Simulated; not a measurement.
# Lu8I8O8, a composed functional: a self-consistent calculation at fixed positions

Program: an electronic-structure code (development build), plane waves with its own PAW datasets. The cell is strained, with displaced atoms. It was generated, and needn't be a real material.

## Input

Lengths are in Å, energies in eV and positions fractional. Keys for the starting density, mixing and convergence are left out.

```yaml
crystal:
  lattice:
    - [7.967225, -0.006344, 0.027202]
    - [-0.006344, 7.965119, 0.011508]
    - [4.016004, 0.010531, 9.526035]
  atoms:
    - { symbol: Lu, position: [0.19693, 0.370446, 0.362095] }
    - { symbol: Lu, position: [0.186516, 0.868985, 0.398811] }
    - { symbol: Lu, position: [0.683572, 0.377879, 0.377647] }
    - { symbol: Lu, position: [0.688581, 0.88424, 0.384614] }
    - { symbol: Lu, position: [0.309685, 0.12834, 0.609793] }
    - { symbol: Lu, position: [0.307851, 0.63135, 0.626068] }
    - { symbol: Lu, position: [0.824007, 0.121301, 0.605831] }
    - { symbol: Lu, position: [0.822497, 0.620593, 0.601537] }
    - { symbol: I, position: [0.019152, 0.112883, 0.183264] }
    - { symbol: I, position: [0.040678, 0.614447, 0.18507] }
    - { symbol: I, position: [0.527087, 0.117955, 0.176404] }
    - { symbol: I, position: [0.530908, 0.632257, 0.1902] }
    - { symbol: I, position: [0.462704, 0.362103, 0.816636] }
    - { symbol: I, position: [0.470811, 0.869242, 0.814244] }
    - { symbol: I, position: [0.962761, 0.380808, 0.81766] }
    - { symbol: I, position: [0.96704, 0.87103, 0.832157] }
    - { symbol: O, position: [0.106775, 0.140192, 0.506648] }
    - { symbol: O, position: [0.125117, 0.619348, 0.495844] }
    - { symbol: O, position: [0.624585, 0.128516, 0.509666] }
    - { symbol: O, position: [0.617157, 0.633596, 0.513763] }
    - { symbol: O, position: [0.368478, 0.363673, 0.490936] }
    - { symbol: O, position: [0.375989, 0.87123, 0.496217] }
    - { symbol: O, position: [0.875769, 0.366574, 0.50177] }
    - { symbol: O, position: [0.875031, 0.870566, 0.491419] }
kpoints:
  mp_grid: { grid: [3, 3, 2], shift: [0.5, 0.5, 0.5] }
magnetization:
  spin_polarized: false
scf:
  occupations: { method: fermi_dirac }
  lower_state_search: "off"
hamiltonian:
  pseudopotentials: { kind: paw }
  xc: { exchange: { slater: 0.44, rpw86: 0.56 }, correlation: pbesol }
basis:
  ecutwfc: 420
```

## Result

- Free energy: -181352.3711 eV per cell, -7556.3488 eV per atom (its zero depends on the PAW datasets)
- Energy extrapolated to zero smearing: -181352.3711 eV per cell
- Valence electrons: 384
- k-points at the start of the run: 9
- Spin: not polarised

Electrons near each atom are the smooth valence density's integral over a sphere (radii in Å: Lu 1.40, I 1.40, O 0.95). The spheres may overlap, only waves up to 11 Å⁻¹ are summed, and the values aren't ionic charges.

| Atom | Electrons |
|---|---|
| Lu 1 | 22.79 |
| Lu 2 | 22.97 |
| Lu 3 | 22.75 |
| Lu 4 | 22.88 |
| Lu 5 | 22.88 |
| Lu 6 | 22.77 |
| Lu 7 | 23.07 |
| Lu 8 | 22.97 |
| I 9 | 15.09 |
| I 10 | 15.09 |
| I 11 | 15.08 |
| I 12 | 15.10 |
| I 13 | 15.08 |
| I 14 | 15.09 |
| I 15 | 15.09 |
| I 16 | 15.07 |
| O 17 | 5.72 |
| O 18 | 5.70 |
| O 19 | 5.69 |
| O 20 | 5.68 |
| O 21 | 5.67 |
| O 22 | 5.72 |
| O 23 | 5.69 |
| O 24 | 5.72 |

Long-wave Fourier components of the smooth valence density, as its integral over the cell times exp(-iG·r), in electrons:

| h k l | d, Å | Re | Im |
|---|---|---|---|
| 0 0 1 | 9.512 | -136 | -3.96 |
| 0 1 0 | 7.965 | 1.53 | 0.30 |
| 1 0 1 | 7.367 | 0.56 | 0.29 |
| 1 0 0 | 7.331 | 2.55 | -1.95 |
| 0 1 1 | 6.116 | -4.80 | 0.22 |
| 0 1 -1 | 6.098 | 0.63 | -2.05 |
| 1 -1 1 | 5.409 | 3.20 | -1.51 |
| 1 1 1 | 5.407 | 1.50 | 4.04 |
| 1 -1 0 | 5.401 | -1.78 | 2.60 |
| 1 1 0 | 5.387 | -0.35 | 3.70 |
| 1 0 2 | 4.978 | 4.20 | 5.62 |
| 1 0 -1 | 4.945 | -4.08 | -1.79 |
| 0 0 2 | 4.756 | -6.05 | 1.86 |
| 1 1 2 | 4.224 | -2.79 | -2.18 |

This state isn't known to be the ground state.
